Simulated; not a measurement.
# Cd12Lu3Ho, PBE: a self-consistent calculation at fixed positions

Program: an electronic-structure code (development build), plane waves with its own PAW datasets. The cell is a crystal's, with a point defect. It was generated, and needn't be a real material.

## Input

Lengths are in Å, energies in eV and positions fractional. Keys for the starting density, mixing and convergence are left out.

```yaml
crystal:
  lattice:
    - [3.880167, 5.11351, -0.125925]
    - [3.752989, -4.912917, -4.496226]
    - [-3.655726, 5.075388, -4.60252]
  atoms:
    - { symbol: Cd, position: [0.297643, 0.451099, 0.279399] }
    - { symbol: Cd, position: [0.338707, 0.93815, 0.816145] }
    - { symbol: Cd, position: [0.735825, 0.066791, 0.155366] }
    - { symbol: Cd, position: [0.673543, 0.572635, 0.710455] }
    - { symbol: Cd, position: [0.129602, 0.766934, 0.491937] }
    - { symbol: Cd, position: [0.122909, 0.293801, 0.976293] }
    - { symbol: Cd, position: [0.87911, 0.723451, 0.014501] }
    - { symbol: Cd, position: [0.901576, 0.240652, 0.507181] }
    - { symbol: Lu, position: [0.42964, 0.698189, 0.033951] }
    - { symbol: Ho, position: [0.3523, 0.194802, 0.556444] }
    - { symbol: Lu, position: [0.650619, 0.847207, 0.431241] }
    - { symbol: Lu, position: [0.665254, 0.33161, 0.914385] }
    - { symbol: Cd, position: [0.849603, 0.449461, 0.299031] }
    - { symbol: Cd, position: [0.841715, 0.982936, 0.776649] }
    - { symbol: Cd, position: [0.19788, 0.025044, 0.163311] }
    - { symbol: Cd, position: [0.173237, 0.491563, 0.692627] }
kpoints:
  mp_grid: { grid: [3, 3, 3], shift: [0.5, 0.5, 0.0] }
magnetization:
  spin_polarized: false
scf:
  occupations: { method: fermi_dirac }
  lower_state_search: "off"
hamiltonian:
  pseudopotentials: { kind: paw }
  xc: pbe
basis:
  ecutwfc: 420
```

## Result

- Free energy: -154567.5588 eV per cell, -9660.4724 eV per atom (its zero depends on the PAW datasets)
- Energy extrapolated to zero smearing: -154567.1174 eV per cell
- Valence electrons: 336
- k-points at the start of the run: 14
- Spin: not polarised

Electrons near each atom are the smooth valence density's integral over a sphere (radii in Å: Cd 1.40, Lu 1.40, Ho 1.40). The spheres may overlap, only waves up to 11 Å⁻¹ are summed, and the values aren't ionic charges.

| Atom | Electrons |
|---|---|
| Cd 1 | 18.91 |
| Cd 2 | 18.91 |
| Cd 3 | 18.94 |
| Cd 4 | 19.00 |
| Cd 5 | 18.84 |
| Cd 6 | 18.93 |
| Cd 7 | 18.93 |
| Cd 8 | 18.96 |
| Lu 9 | 23.01 |
| Ho 10 | 19.05 |
| Lu 11 | 22.82 |
| Lu 12 | 22.92 |
| Cd 13 | 18.87 |
| Cd 14 | 18.89 |
| Cd 15 | 18.88 |
| Cd 16 | 18.95 |

Long-wave Fourier components of the smooth valence density, as its integral over the cell times exp(-iG·r), in electrons:

| h k l | d, Å | Re | Im |
|---|---|---|---|
| 0 0 1 | 7.253 | 13.7 | 8.35 |
| 0 1 0 | 7.215 | -3.62 | -2.62 |
| 1 0 0 | 6.160 | 6.71 | 8.37 |
| 0 1 -1 | 5.970 | 1.80 | 5.93 |
| 1 0 1 | 5.239 | -12.9 | -1.68 |
| 1 -1 1 | 5.050 | 25.6 | -0.01 |
| 1 -1 0 | 5.045 | 0.11 | 23.1 |
| 0 1 1 | 4.547 | 1.81 | -0.36 |
| 1 1 0 | 4.392 | -5.96 | -14.7 |
| 1 0 -1 | 4.292 | -9.41 | 10.7 |
| 1 1 -1 | 3.790 | 20.9 | -20.5 |
| 1 1 1 | 3.725 | 23.3 | -11.1 |
| 0 1 -2 | 3.653 | 10.5 | 18.6 |
| 0 2 -1 | 3.639 | 3.16 | -8.02 |

This state isn't known to be the ground state.
